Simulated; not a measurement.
# W2BiCuO8, r2SCAN: a self-consistent calculation at fixed positions

Program: an electronic-structure code (development build), plane waves with its own PAW datasets. The cell is strained, with displaced atoms. It was generated, and needn't be a real material.

## Input

Lengths are in Å, energies in eV and positions fractional. Keys for the starting density, mixing and convergence are left out.

```yaml
crystal:
  lattice:
    - [6.060808, 0.023868, -0.041673]
    - [-2.081419, 5.694558, -0.02821]
    - [-0.201535, -2.131533, 4.587491]
  atoms:
    - { symbol: W, position: [0.047222, 0.612425, 0.406985] }
    - { symbol: W, position: [0.384822, 0.57649, 0.879489] }
    - { symbol: Bi, position: [0.713525, 0.099971, 0.642394] }
    - { symbol: Cu, position: [0.216984, 0.095647, 0.161063] }
    - { symbol: O, position: [0.171673, 0.799723, 0.176002] }
    - { symbol: O, position: [0.936144, 0.836912, 0.605268] }
    - { symbol: O, position: [0.78518, 0.349209, 0.109045] }
    - { symbol: O, position: [0.215277, 0.393571, 0.092963] }
    - { symbol: O, position: [0.505584, 0.363602, 0.639679] }
    - { symbol: O, position: [0.656785, 0.822039, 0.096448] }
    - { symbol: O, position: [0.050635, 0.410163, 0.611242] }
    - { symbol: O, position: [0.374555, 0.798747, 0.702531] }
kpoints:
  mp_grid: { grid: [3, 4, 4], shift: [0.5, 0.0, 0.0] }
magnetization:
  spin_polarized: false
scf:
  occupations: { method: fermi_dirac, width: 0.1124 }
  lower_state_search: "off"
hamiltonian:
  pseudopotentials: { kind: paw }
  xc: r2scan
basis:
  ecutwfc: 500
```

## Result

- Free energy: -44386.4427 eV per cell, -3698.8702 eV per atom (its zero depends on the PAW datasets)
- Energy extrapolated to zero smearing: -44386.4406 eV per cell
- Valence electrons: 110
- k-points at the start of the run: 26
- Spin: not polarised

Electrons near each atom are the smooth valence density's integral over a sphere (radii in Å: W 1.40, Bi 1.40, Cu 1.40, O 0.95). The spheres may overlap, only waves up to 11 Å⁻¹ are summed, and the values aren't ionic charges.

| Atom | Electrons |
|---|---|
| W 1 | 13.61 |
| W 2 | 13.71 |
| Bi 3 | 12.54 |
| Cu 4 | 18.90 |
| O 5 | 5.82 |
| O 6 | 5.84 |
| O 7 | 5.74 |
| O 8 | 5.80 |
| O 9 | 5.78 |
| O 10 | 5.79 |
| O 11 | 5.87 |
| O 12 | 5.84 |

Long-wave Fourier components of the smooth valence density, as the integral over the cell of the density times exp(-iG·r), in electrons:

| h k l | d, Å | Re | Im |
|---|---|---|---|
| 1 0 0 | 5.579 | 6.07 | -19.5 |
| 0 1 0 | 5.154 | -1.32 | 0.59 |
| 1 -1 0 | 4.836 | -5.97 | 3.82 |
| 0 0 1 | 4.570 | 3.26 | -2.75 |
| 0 1 -1 | 4.509 | 4.25 | 4.36 |
| 1 0 -1 | 3.957 | 4.58 | 2.61 |
| 1 -1 1 | 3.768 | -4.26 | -2.24 |
| 1 1 -1 | 3.294 | 18.3 | -36.2 |
| 1 0 1 | 3.224 | -24.5 | -28.0 |
| 1 1 0 | 3.214 | 1.70 | 4.47 |
| 1 -1 -1 | 3.004 | 32.3 | 9.79 |
| 2 -1 0 | 2.986 | -15.2 | -23.0 |
| 1 -2 1 | 2.886 | 13.5 | -28.4 |
| 0 1 1 | 2.864 | -1.07 | -10.4 |

This state isn't known to be the ground state.
